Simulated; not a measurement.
# Se22Zr4V2Na2Te, r2SCAN: a self-consistent calculation at fixed positions

Program: an electronic-structure code (development build), plane waves with its own PAW datasets. The cell is a crystal's, with a point defect. It was generated, and needn't be a real material.

## Input

Lengths are in Å, energies in eV and positions fractional. Keys for the starting density, mixing and convergence are left out.

```yaml
crystal:
  lattice:
    - [5.847854, 12.591155, 0.530677]
    - [5.676621, -4.120163, 0.033741]
    - [4.034675, -0.212274, -8.523718]
  atoms:
    - { symbol: Se, position: [0.135903, 0.377332, 0.882686] }
    - { symbol: Se, position: [0.628454, 0.889987, 0.896243] }
    - { symbol: Se, position: [0.357926, 0.111338, 0.11879] }
    - { symbol: Se, position: [0.869345, 0.611905, 0.105173] }
    - { symbol: Zr, position: [0.244644, 0.748319, 0.769205] }
    - { symbol: Zr, position: [0.752636, 0.263856, 0.764353] }
    - { symbol: Zr, position: [0.244761, 0.742345, 0.234352] }
    - { symbol: Zr, position: [0.749179, 0.250975, 0.231909] }
    - { symbol: V, position: [0.000498, 0.999756, 0.503174] }
    - { symbol: V, position: [0.498953, 0.500103, 0.507891] }
    - { symbol: Se, position: [0.253298, 0.748919, 0.496067] }
    - { symbol: Se, position: [0.746385, 0.237809, 0.495889] }
    - { symbol: Se, position: [0.111865, 0.916155, 0.685162] }
    - { symbol: Se, position: [0.61207, 0.402436, 0.69318] }
    - { symbol: Se, position: [0.095421, 0.879972, 0.308267] }
    - { symbol: Se, position: [0.598069, 0.383295, 0.314458] }
    - { symbol: Se, position: [0.389784, 0.589207, 0.301484] }
    - { symbol: Se, position: [0.889256, 0.083934, 0.308037] }
    - { symbol: Se, position: [0.4089, 0.631162, 0.686164] }
    - { symbol: Se, position: [0.900796, 0.11066, 0.69949] }
    - { symbol: Se, position: [0.163157, 0.838877, 0.99841] }
    - { symbol: Se, position: [0.66729, 0.328507, 0.99816] }
    - { symbol: Se, position: [0.331414, 0.660419, 0.997443] }
    - { symbol: Se, position: [0.833171, 0.155683, 0.012278] }
    - { symbol: Na, position: [0.000323, 0.991648, 0.013962] }
    - { symbol: Na, position: [0.502498, 0.502745, 0.000788] }
    - { symbol: Se, position: [0.127651, 0.377727, 0.352004] }
    - { symbol: Se, position: [0.628319, 0.870062, 0.351878] }
    - { symbol: Se, position: [0.370598, 0.107669, 0.651807] }
    - { symbol: Se, position: [0.871895, 0.612602, 0.642069] }
    - { symbol: Te, position: [0.226958, 0.330548, 0.599793] }
kpoints:
  mp_grid: { grid: [2, 3, 2], shift: [0.5, 0.0, 0.0] }
magnetization:
  spin_polarized: false
scf:
  occupations: { method: fermi_dirac }
  lower_state_search: "off"
hamiltonian:
  pseudopotentials: { kind: paw }
  xc: r2scan
basis:
  ecutwfc: 500
```

## Result

- Free energy: -153114.2634 eV per cell, -4939.1698 eV per atom (its zero depends on the PAW datasets)
- Energy extrapolated to zero smearing: -153113.7531 eV per cell
- Valence electrons: 460
- k-points at the start of the run: 6
- Spin: not polarised

Electrons near each atom are the smooth valence density's integral over a sphere (radii in Å: Se 1.40, Zr 1.40, V 1.40, Na 1.40, Te 1.40). The spheres may overlap, only waves up to 11 Å⁻¹ are summed, and the values aren't ionic charges.

| Atom | Electrons |
|---|---|
| Se 1 | 15.00 |
| Se 2 | 14.84 |
| Se 3 | 14.90 |
| Se 4 | 14.90 |
| Zr 5 | 10.41 |
| Zr 6 | 10.40 |
| Zr 7 | 10.42 |
| Zr 8 | 10.43 |
| V 9 | 11.93 |
| V 10 | 11.92 |
| Se 11 | 15.17 |
| Se 12 | 15.01 |
| Se 13 | 15.19 |
| Se 14 | 15.07 |
| Se 15 | 14.97 |
| Se 16 | 14.93 |
| Se 17 | 15.06 |
| Se 18 | 15.01 |
| Se 19 | 14.98 |
| Se 20 | 14.93 |
| Se 21 | 15.12 |
| Se 22 | 15.10 |
| Se 23 | 15.07 |
| Se 24 | 15.04 |
| Na 25 | 8.39 |
| Na 26 | 8.32 |
| Se 27 | 15.04 |
| Se 28 | 14.86 |
| Se 29 | 15.04 |
| Se 30 | 14.96 |
| Te 31 | 13.85 |

Long-wave Fourier components of the smooth valence density, as its integral over the cell times exp(-iG·r), in electrons:

| h k l | d, Å | Re | Im |
|---|---|---|---|
| 1 0 0 | 13.330 | 3.06 | -15.4 |
| 0 0 1 | 8.621 | -17.6 | 6.75 |
| 1 0 1 | 8.053 | 8.41 | 11.1 |
| 2 0 0 | 6.665 | -50.6 | -6.25 |
| 1 0 -1 | 6.630 | -8.78 | 11.7 |
| 0 1 1 | 6.444 | 14.1 | 4.65 |
| 1 -1 0 | 6.392 | -17.5 | 8.39 |
| 0 1 0 | 6.342 | -3.37 | -10.5 |
| 1 -1 -1 | 6.046 | -33.1 | -9.98 |
| 2 0 1 | 5.909 | -17.8 | -2.18 |
| 1 1 1 | 5.585 | -1.14 | -10.5 |
| 2 -1 0 | 5.320 | 11.4 | -13.4 |
| 1 1 0 | 5.234 | 143 | 3.22 |
| 2 -1 -1 | 4.886 | -12.9 | -6.11 |

This state isn't known to be the ground state.
